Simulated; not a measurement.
# S6P2Hg2, a composed functional: a self-consistent calculation at fixed positions

Program: an electronic-structure code (development build), plane waves with its own PAW datasets. The cell is a slab in vacuum. It was generated, and needn't be a real material.

## Input

Lengths are in Å, energies in eV and positions fractional. Keys for the starting density, mixing and convergence are left out.

```yaml
crystal:
  lattice:
    - [7.174882, 0.0, 0.0]
    - [-0.967679, 10.693071, 0.0]
    - [0.0, 0.0, 9.870063]
  atoms:
    - { symbol: S, position: [0.067547, 0.98126, 0.190297] }
    - { symbol: S, position: [0.654113, 0.731297, 0.235159] }
    - { symbol: S, position: [0.591526, 0.118734, 0.228127] }
    - { symbol: S, position: [0.131455, 0.582325, 0.191109] }
    - { symbol: S, position: [0.114819, 0.279849, 0.252227] }
    - { symbol: S, position: [0.598422, 0.424095, 0.170276] }
    - { symbol: P, position: [0.307234, 0.62772, 0.044427] }
    - { symbol: P, position: [0.604314, 0.603583, 0.094507] }
    - { symbol: Hg, position: [0.594813, 0.927452, 0.10525] }
    - { symbol: Hg, position: [0.319427, 0.2988, 0.030548] }
kpoints:
  mp_grid: { grid: [3, 2, 1], shift: [0.5, 0.0, 0.0] }
magnetization:
  spin_polarized: false
scf:
  occupations: { method: cold, width: 0.011 }
  lower_state_search: "off"
hamiltonian:
  pseudopotentials: { kind: paw }
  xc: { exchange: r2scan, correlation: pbesol }
basis:
  ecutwfc: 500
```

## Result

- Free energy: -34648.8266 eV per cell, -3464.8827 eV per atom (its zero depends on the PAW datasets)
- Energy extrapolated to zero smearing: -34648.8266 eV per cell
- Valence electrons: 86
- k-points at the start of the run: 4
- Spin: not polarised

Electrons near each atom are the smooth valence density's integral over a sphere (radii in Å: S 1.32, P 1.39, Hg 1.40). The spheres may overlap, only waves up to 11 Å⁻¹ are summed, and the values aren't ionic charges.

| Atom | Electrons |
|---|---|
| S 1 | 4.79 |
| S 2 | 5.46 |
| S 3 | 5.02 |
| S 4 | 5.32 |
| S 5 | 4.85 |
| S 6 | 5.29 |
| P 7 | 4.69 |
| P 8 | 5.16 |
| Hg 9 | 18.49 |
| Hg 10 | 18.36 |

Long-wave Fourier components of the smooth valence density, as its integral over the cell times exp(-iG·r), in electrons:

| h k l | d, Å | Re | Im |
|---|---|---|---|
| 0 1 0 | 10.693 | 2.90 | -6.74 |
| 0 0 1 | 9.870 | 49.3 | -51.2 |
| 0 1 1 | 7.253 | 1.49 | -11.0 |
| 0 1 -1 | 7.253 | -0.48 | -0.46 |
| 1 0 0 | 7.146 | -26.5 | -6.83 |
| 1 -1 0 | 6.205 | 14.7 | 16.5 |
| 1 0 1 | 5.788 | -18.0 | 2.75 |
| 1 0 -1 | 5.788 | -25.7 | -20.6 |
| 1 1 0 | 5.708 | -25.4 | 13.0 |
| 0 2 0 | 5.346 | -1.35 | 12.9 |
| 1 -1 1 | 5.253 | 21.9 | 7.05 |
| 1 -1 -1 | 5.253 | 1.51 | 13.0 |
| 1 1 1 | 4.941 | -15.0 | 24.4 |
| 1 1 -1 | 4.941 | -21.1 | 0.31 |

This state isn't known to be the ground state.
